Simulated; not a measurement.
# H7Ba4Ga8, a composed functional: a self-consistent calculation at fixed positions

Program: an electronic-structure code (development build), plane waves with its own PAW datasets. The cell is a crystal's, with a point defect. It was generated, and needn't be a real material.

## Input

Lengths are in Å, energies in eV and positions fractional. Keys for the starting density, mixing and convergence are left out.

```yaml
crystal:
  lattice:
    - [4.402829, -0.005672, -4.768204]
    - [-4.406947, 7.631439, 0.005274]
    - [2.198656, 3.816233, 4.770195]
  atoms:
    - { symbol: H, position: [0.103776, 0.213975, 0.23577] }
    - { symbol: H, position: [0.099707, 0.710487, 0.228813] }
    - { symbol: H, position: [0.596533, 0.968259, 0.725249] }
    - { symbol: H, position: [0.388946, 0.536141, 0.266572] }
    - { symbol: H, position: [0.399908, 0.029637, 0.269689] }
    - { symbol: H, position: [0.890782, 0.275254, 0.774794] }
    - { symbol: H, position: [0.893976, 0.785255, 0.765218] }
    - { symbol: Ba, position: [0.993234, 0.995528, 0.003688] }
    - { symbol: Ba, position: [0.000288, 0.500204, 0.993585] }
    - { symbol: Ba, position: [0.500333, 0.748891, 0.499582] }
    - { symbol: Ba, position: [0.50104, 0.249592, 0.50318] }
    - { symbol: Ga, position: [0.430834, 0.877247, 0.899173] }
    - { symbol: Ga, position: [0.429468, 0.385588, 0.899829] }
    - { symbol: Ga, position: [0.931595, 0.128458, 0.399462] }
    - { symbol: Ga, position: [0.930947, 0.635573, 0.404994] }
    - { symbol: Ga, position: [0.06698, 0.367702, 0.601392] }
    - { symbol: Ga, position: [0.065511, 0.86749, 0.60087] }
    - { symbol: Ga, position: [0.570286, 0.608081, 0.102237] }
    - { symbol: Ga, position: [0.569927, 0.117291, 0.094838] }
kpoints:
  mp_grid: { grid: [3, 3, 3], shift: [0.5, 0.5, 0.5] }
magnetization:
  spin_polarized: false
scf:
  occupations: { method: fermi_dirac }
  lower_state_search: "off"
hamiltonian:
  pseudopotentials: { kind: paw }
  xc: { exchange: { b88: 0.76, rpbe: 0.24 }, correlation: pbe }
basis:
  ecutwfc: 420
```

## Result

- Free energy: -54332.4448 eV per cell, -2859.6024 eV per atom (its zero depends on the PAW datasets)
- Energy extrapolated to zero smearing: -54332.3761 eV per cell
- Valence electrons: 151
- k-points at the start of the run: 14
- Spin: not polarised

Electrons near each atom are the smooth valence density's integral over a sphere (radii in Å: H 0.66, Ba 1.40, Ga 1.40). The spheres may overlap, only waves up to 11 Å⁻¹ are summed, and the values aren't ionic charges.

| Atom | Electrons |
|---|---|
| H 1 | 0.70 |
| H 2 | 0.69 |
| H 3 | 0.70 |
| H 4 | 0.69 |
| H 5 | 0.69 |
| H 6 | 0.69 |
| H 7 | 0.71 |
| Ba 8 | 7.46 |
| Ba 9 | 7.45 |
| Ba 10 | 7.45 |
| Ba 11 | 7.45 |
| Ga 12 | 12.30 |
| Ga 13 | 12.12 |
| Ga 14 | 12.33 |
| Ga 15 | 12.31 |
| Ga 16 | 12.26 |
| Ga 17 | 12.35 |
| Ga 18 | 12.30 |
| Ga 19 | 12.27 |

Long-wave Fourier components of the smooth valence density, as its integral over the cell times exp(-iG·r), in electrons:

| h k l | d, Å | Re | Im |
|---|---|---|---|
| 0 1 0 | 7.996 | 0.44 | 0.75 |
| 0 0 1 | 5.955 | 0.08 | -0.03 |
| 1 0 0 | 5.952 | 0.99 | 0.17 |
| 0 1 1 | 5.520 | -1.08 | -0.20 |
| 1 -1 0 | 5.519 | 0.33 | 0.72 |
| 1 -1 -1 | 5.159 | 0.60 | 2.01 |
| 1 0 -1 | 4.768 | -57.7 | -0.82 |
| 0 1 -1 | 4.270 | -0.43 | -1.01 |
| 1 1 0 | 4.268 | 0.38 | 1.41 |
| 1 -2 -1 | 4.002 | -2.56 | -0.50 |
| 0 2 0 | 3.998 | 0.37 | -0.10 |
| 1 -2 0 | 3.815 | -24.7 | -0.20 |
| 0 2 1 | 3.814 | -23.9 | -1.16 |
| 1 0 1 | 3.811 | -23.4 | 0.74 |

This state isn't known to be the ground state.
